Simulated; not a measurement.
# H8N4Li4, r2SCAN: a self-consistent calculation at fixed positions

Program: an electronic-structure code (development build), plane waves with its own PAW datasets. The cell is strained, with displaced atoms. It was generated, and needn't be a real material.

## Input

Lengths are in Å, energies in eV and positions fractional. Keys for the starting density, mixing and convergence are left out.

```yaml
crystal:
  lattice:
    - [-0.005089, 5.197463, -0.015524]
    - [5.101941, -0.005089, 0.067047]
    - [2.480008, 2.612028, -5.269415]
  atoms:
    - { symbol: H, position: [0.503901, 0.496684, 0.744977] }
    - { symbol: H, position: [0.477702, 0.252641, 0.244275] }
    - { symbol: H, position: [0.750991, 0.738218, 0.771922] }
    - { symbol: H, position: [0.27103, 0.500673, 0.249749] }
    - { symbol: "N", position: [0.357751, 0.35056, 0.778465] }
    - { symbol: "N", position: [0.657515, 0.127479, 0.225312] }
    - { symbol: "N", position: [0.86177, 0.894728, 0.767229] }
    - { symbol: "N", position: [0.139395, 0.655884, 0.226229] }
    - { symbol: Li, position: [0.999157, 0.993149, 0.991946] }
    - { symbol: Li, position: [0.767372, 0.240923, 0.506957] }
    - { symbol: Li, position: [0.487895, 0.005383, 0.99742] }
    - { symbol: Li, position: [0.986374, 0.496484, 0.017537] }
    - { symbol: H, position: [0.305897, 0.416629, 0.611127] }
    - { symbol: H, position: [0.588451, 0.916232, 0.375175] }
    - { symbol: H, position: [0.050122, 0.947749, 0.63247] }
    - { symbol: H, position: [0.053521, 0.715287, 0.362596] }
kpoints:
  mp_grid: { grid: [4, 4, 4], shift: [0.5, 0.0, 0.5] }
magnetization:
  spin_polarized: false
scf:
  occupations: { method: fermi_dirac }
  lower_state_search: "off"
hamiltonian:
  pseudopotentials: { kind: paw }
  xc: r2scan
basis:
  ecutwfc: 500
```

## Result

- Free energy: -2494.9580 eV per cell, -155.9349 eV per atom (its zero depends on the PAW datasets)
- Energy extrapolated to zero smearing: -2494.9580 eV per cell
- Valence electrons: 40
- k-points at the start of the run: 32
- Spin: not polarised

Electrons near each atom are the smooth valence density's integral over a sphere (radii in Å: H 0.66, N 1.02, Li 1.40). The spheres may overlap, only waves up to 11 Å⁻¹ are summed, and the values aren't ionic charges.

| Atom | Electrons |
|---|---|
| H 1 | 1.09 |
| H 2 | 0.81 |
| H 3 | 1.07 |
| H 4 | 0.90 |
| N 5 | 5.21 |
| N 6 | 5.11 |
| N 7 | 5.42 |
| N 8 | 5.29 |
| Li 9 | 3.16 |
| Li 10 | 2.79 |
| Li 11 | 3.13 |
| Li 12 | 2.94 |
| H 13 | 0.78 |
| H 14 | 0.87 |
| H 15 | 1.11 |
| H 16 | 1.07 |

Long-wave Fourier components of the smooth valence density, as the integral over the cell of the density times exp(-iG·r), in electrons:

| h k l | d, Å | Re | Im |
|---|---|---|---|
| 0 0 1 | 5.294 | 5.57 | -0.02 |
| 1 0 1 | 4.676 | 1.05 | -1.90 |
| 1 0 0 | 4.655 | 2.04 | 1.71 |
| 0 1 0 | 4.643 | 3.03 | -1.75 |
| 0 1 1 | 4.549 | 2.79 | 1.96 |
| 1 -1 0 | 3.644 | -2.49 | 0.91 |
| 1 1 1 | 3.637 | -3.05 | -0.36 |
| 1 -1 1 | 3.034 | -0.51 | 15.7 |
| 1 1 0 | 3.018 | 0.99 | 16.0 |
| 1 1 2 | 2.978 | -1.00 | -16.2 |
| 1 -1 -1 | 2.970 | -0.03 | -16.7 |
| 0 1 -1 | 2.938 | 0.95 | 0.76 |
| 1 0 2 | 2.928 | 2.29 | 0.75 |
| 1 0 -1 | 2.912 | 1.91 | -1.39 |

This state isn't known to be the ground state.
